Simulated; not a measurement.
# Sb2Cd2Br2S4, PBE0: a self-consistent calculation at fixed positions

Program: an electronic-structure code (development build), plane waves with its own PAW datasets. The cell is strained, with displaced atoms. It was generated, and needn't be a real material.

## Input

Lengths are in Å, energies in eV and positions fractional. Keys for the starting density, mixing and convergence are left out.

```yaml
crystal:
  lattice:
    - [-0.009048, 4.021635, -0.034422]
    - [6.583431, -2.025707, 0.00945]
    - [0.201918, 0.084151, -9.838875]
  atoms:
    - { symbol: Sb, position: [0.269852, 0.567317, 0.311634] }
    - { symbol: Sb, position: [0.696028, 0.432694, 0.677014] }
    - { symbol: Cd, position: [0.017515, 0.013642, 0.001802] }
    - { symbol: Cd, position: [0.992735, 0.995111, 0.501881] }
    - { symbol: Br, position: [0.361139, 0.731856, 0.928579] }
    - { symbol: Br, position: [0.651825, 0.267606, 0.079249] }
    - { symbol: S, position: [0.355231, 0.699752, 0.549765] }
    - { symbol: S, position: [0.632294, 0.279945, 0.449254] }
    - { symbol: S, position: [0.906806, 0.823296, 0.245295] }
    - { symbol: S, position: [0.076762, 0.163272, 0.730987] }
kpoints:
  mp_grid: { grid: [3, 2, 1], shift: [0, 0, 0] }
magnetization:
  spin_polarized: false
scf:
  occupations: { method: fermi_dirac, width: 0.0135 }
hamiltonian:
  pseudopotentials: { kind: paw }
  xc: pbe0
basis:
  ecutwfc: 420
```

## Result

The hybrid ran on the mesh above. Its free energy and density were then corrected to a 5×3×2 mesh, by adding the change that a PBE run showed between the two meshes.

- Free energy: -38676.9361 eV per cell, -3867.6936 eV per atom (its zero depends on the PAW datasets)
- Valence electrons: 108
- k-points at the start of the run: 4
- Spin: not polarised

Electrons near each atom are the smooth valence density's integral over a sphere (radii in Å: Sb 1.40, Cd 1.40, Br 1.40, S 1.32). The spheres may overlap, only waves up to 11 Å⁻¹ are summed, and the values aren't ionic charges.

| Atom | Electrons |
|---|---|
| Sb 1 | 12.79 |
| Sb 2 | 12.82 |
| Cd 3 | 18.54 |
| Cd 4 | 18.57 |
| Br 5 | 6.07 |
| Br 6 | 6.10 |
| S 7 | 5.30 |
| S 8 | 5.31 |
| S 9 | 5.25 |
| S 10 | 5.28 |

Long-wave Fourier components of the smooth valence density, as the integral over the cell of the density times exp(-iG·r), in electrons:

| h k l | d, Å | Re | Im |
|---|---|---|---|
| 0 0 1 | 9.838 | -11.0 | -0.74 |
| 0 1 0 | 6.577 | 13.5 | -0.95 |
| 0 1 1 | 5.524 | 19.6 | -0.25 |
| 0 1 -1 | 5.414 | 0.40 | -1.29 |
| 0 0 2 | 4.919 | 22.6 | -3.42 |
| 0 1 2 | 3.981 | 28.5 | -1.38 |
| 0 1 -2 | 3.899 | 47.5 | -1.17 |
| 1 -1 0 | 3.851 | 22.9 | -0.16 |
| 1 0 0 | 3.840 | 22.4 | -1.14 |
| 1 0 1 | 3.605 | -8.24 | -3.81 |
| 1 -1 1 | 3.598 | 10.2 | 2.28 |
| 1 -1 -1 | 3.574 | -10.1 | -2.04 |
| 1 0 -1 | 3.550 | 11.3 | -0.64 |
| 0 2 0 | 3.289 | 25.6 | -2.53 |

This state isn't known to be the ground state.
